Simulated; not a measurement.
# Ta4Te4Se4As, a composed functional: a self-consistent calculation at fixed positions

Program: an electronic-structure code (development build), plane waves with its own PAW datasets. The cell is a crystal's, with a point defect. It was generated, and needn't be a real material.

## Input

Lengths are in Å, energies in eV and positions fractional. Keys for the starting density, mixing and convergence are left out.

```yaml
crystal:
  lattice:
    - [0.107145, 5.600228, 5.552039]
    - [5.582204, 0.056667, 5.602516]
    - [5.539886, 5.608388, 0.098985]
  atoms:
    - { symbol: Ta, position: [0.602074, 0.583682, 0.600073] }
    - { symbol: Ta, position: [0.206845, 0.588711, 0.623766] }
    - { symbol: Ta, position: [0.63063, 0.581717, 0.179498] }
    - { symbol: Ta, position: [0.60843, 0.225784, 0.573371] }
    - { symbol: Te, position: [0.863609, 0.851549, 0.860576] }
    - { symbol: Te, position: [0.410871, 0.873817, 0.841464] }
    - { symbol: Te, position: [0.891557, 0.844534, 0.416633] }
    - { symbol: Te, position: [0.857247, 0.386401, 0.89076] }
    - { symbol: Se, position: [0.342209, 0.353181, 0.42498] }
    - { symbol: Se, position: [0.9577, 0.330667, 0.315519] }
    - { symbol: Se, position: [0.410193, 0.333943, 0.898099] }
    - { symbol: Se, position: [0.350346, 0.914911, 0.350891] }
    - { symbol: As, position: [0.00381, 0.957814, 0.037548] }
kpoints:
  mp_grid: { grid: [3, 3, 3], shift: [0.5, 0.5, 0.0] }
magnetization:
  spin_polarized: false
scf:
  occupations: { method: methfessel_paxton, width: 0.0535 }
  lower_state_search: "off"
hamiltonian:
  pseudopotentials: { kind: paw }
  xc:
    exchange: { pbe: { weight: 1.0, kappa: 0.625, mu: 0.1556 } }
    correlation: lda
basis:
  ecutwfc: 420
```

## Result

- Free energy: -94349.7305 eV per cell, -7257.6716 eV per atom (its zero depends on the PAW datasets)
- Energy extrapolated to zero smearing: -94349.7299 eV per cell
- Valence electrons: 195
- k-points at the start of the run: 14
- Spin: not polarised

Electrons near each atom are the smooth valence density's integral over a sphere (radii in Å: Ta 1.40, Te 1.40, Se 1.40, As 1.40). The spheres may overlap, only waves up to 11 Å⁻¹ are summed, and the values aren't ionic charges.

| Atom | Electrons |
|---|---|
| Ta 1 | 11.03 |
| Ta 2 | 11.17 |
| Ta 3 | 11.05 |
| Ta 4 | 11.28 |
| Te 5 | 14.22 |
| Te 6 | 14.16 |
| Te 7 | 14.27 |
| Te 8 | 14.22 |
| Se 9 | 15.22 |
| Se 10 | 14.99 |
| Se 11 | 15.20 |
| Se 12 | 14.97 |
| As 13 | 14.16 |

Long-wave Fourier components of the smooth valence density, as its integral over the cell times exp(-iG·r), in electrons:

| h k l | d, Å | Re | Im |
|---|---|---|---|
| 1 1 1 | 6.495 | -17.7 | -13.0 |
| 0 1 0 | 6.407 | -8.99 | 3.44 |
| 0 0 1 | 6.341 | -9.16 | 7.19 |
| 1 0 0 | 6.328 | -6.28 | 5.44 |
| 1 0 1 | 5.575 | 11.8 | -2.94 |
| 1 1 0 | 5.526 | 11.0 | 2.00 |
| 0 1 1 | 5.506 | 8.39 | -2.35 |
| 1 2 1 | 3.954 | 17.1 | 8.13 |
| 2 1 1 | 3.942 | 17.1 | -5.57 |
| 1 1 2 | 3.940 | 14.6 | 10.4 |
| 0 1 -1 | 3.908 | 16.6 | 7.72 |
| 1 -1 0 | 3.895 | 18.2 | -11.3 |
| 1 0 -1 | 3.849 | 16.5 | 24.3 |
| 2 1 2 | 3.383 | 24.2 | -16.5 |

This state isn't known to be the ground state.
